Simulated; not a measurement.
# Pt2Cu2P2S4, revPBE: a self-consistent calculation at fixed positions

Program: an electronic-structure code (development build), plane waves with its own PAW datasets. The cell is a known structure type with other elements put in, then strained and with its atoms displaced. It was generated, and needn't be a real material.

## Input

Lengths are in Å, energies in eV and positions fractional. Keys for the starting density, mixing and convergence are left out.

```yaml
crystal:
  lattice:
    - [-5.847616, 0.003506, 0.004306]
    - [-0.002764, -0.000814, 3.741938]
    - [-0.006137, 7.904156, 1.869249]
  atoms:
    - { symbol: Pt, position: [0.738382, 0.833462, 0.338451] }
    - { symbol: Pt, position: [0.24848, 0.201501, 0.662287] }
    - { symbol: Cu, position: [0.751236, 0.599981, 0.919124] }
    - { symbol: Cu, position: [0.269064, 0.482436, 0.106275] }
    - { symbol: P, position: [0.100315, 0.823283, 0.418065] }
    - { symbol: P, position: [0.635009, 0.245656, 0.542178] }
    - { symbol: S, position: [0.389105, 0.634741, 0.828919] }
    - { symbol: S, position: [0.849301, 0.418731, 0.142932] }
    - { symbol: S, position: [0.337398, 0.981482, 0.238628] }
    - { symbol: S, position: [0.871481, 0.158679, 0.782732] }
kpoints:
  mp_grid: { grid: [3, 5, 3], shift: [0.0, 0.0, 0.5] }
magnetization:
  spin_polarized: false
scf:
  occupations: { method: fermi_dirac }
  lower_state_search: "off"
hamiltonian:
  pseudopotentials: { kind: paw }
  xc: revpbe
basis:
  ecutwfc: 420
```

## Result

- Free energy: -43458.5010 eV per cell, -4345.8501 eV per atom (its zero depends on the PAW datasets)
- Energy extrapolated to zero smearing: -43458.4498 eV per cell
- Valence electrons: 108
- k-points at the start of the run: 23
- Spin: not polarised

Electrons near each atom are the smooth valence density's integral over a sphere (radii in Å: Pt 1.40, Cu 1.40, P 1.39, S 1.32). The spheres may overlap, only waves up to 11 Å⁻¹ are summed, and the values aren't ionic charges.

| Atom | Electrons |
|---|---|
| Pt 1 | 17.15 |
| Pt 2 | 16.97 |
| Cu 3 | 19.47 |
| Cu 4 | 19.02 |
| P 5 | 4.93 |
| P 6 | 4.45 |
| S 7 | 5.48 |
| S 8 | 5.83 |
| S 9 | 5.92 |
| S 10 | 5.44 |

Long-wave Fourier components of the smooth valence density, as its integral over the cell times exp(-iG·r), in electrons:

| h k l | d, Å | Re | Im |
|---|---|---|---|
| 0 0 1 | 7.905 | 12.1 | -2.90 |
| 1 0 0 | 5.848 | -2.44 | 0.84 |
| 1 0 1 | 4.704 | 2.14 | 2.83 |
| 1 0 -1 | 4.698 | -3.68 | 1.41 |
| 0 0 2 | 3.952 | -5.67 | -0.56 |
| 0 1 0 | 3.642 | -17.2 | 4.58 |
| 0 1 1 | 3.641 | -16.8 | 6.94 |
| 1 0 2 | 3.276 | -43.6 | 6.86 |
| 1 0 -2 | 3.273 | 43.8 | 5.77 |
| 1 1 1 | 3.093 | 20.4 | -2.59 |
| 1 1 0 | 3.093 | -22.4 | 0.28 |
| 1 -1 0 | 3.090 | 25.4 | 4.43 |
| 1 -1 -1 | 3.088 | -14.6 | -3.34 |
| 0 1 -1 | 3.052 | -41.6 | 6.59 |

This state isn't known to be the ground state.
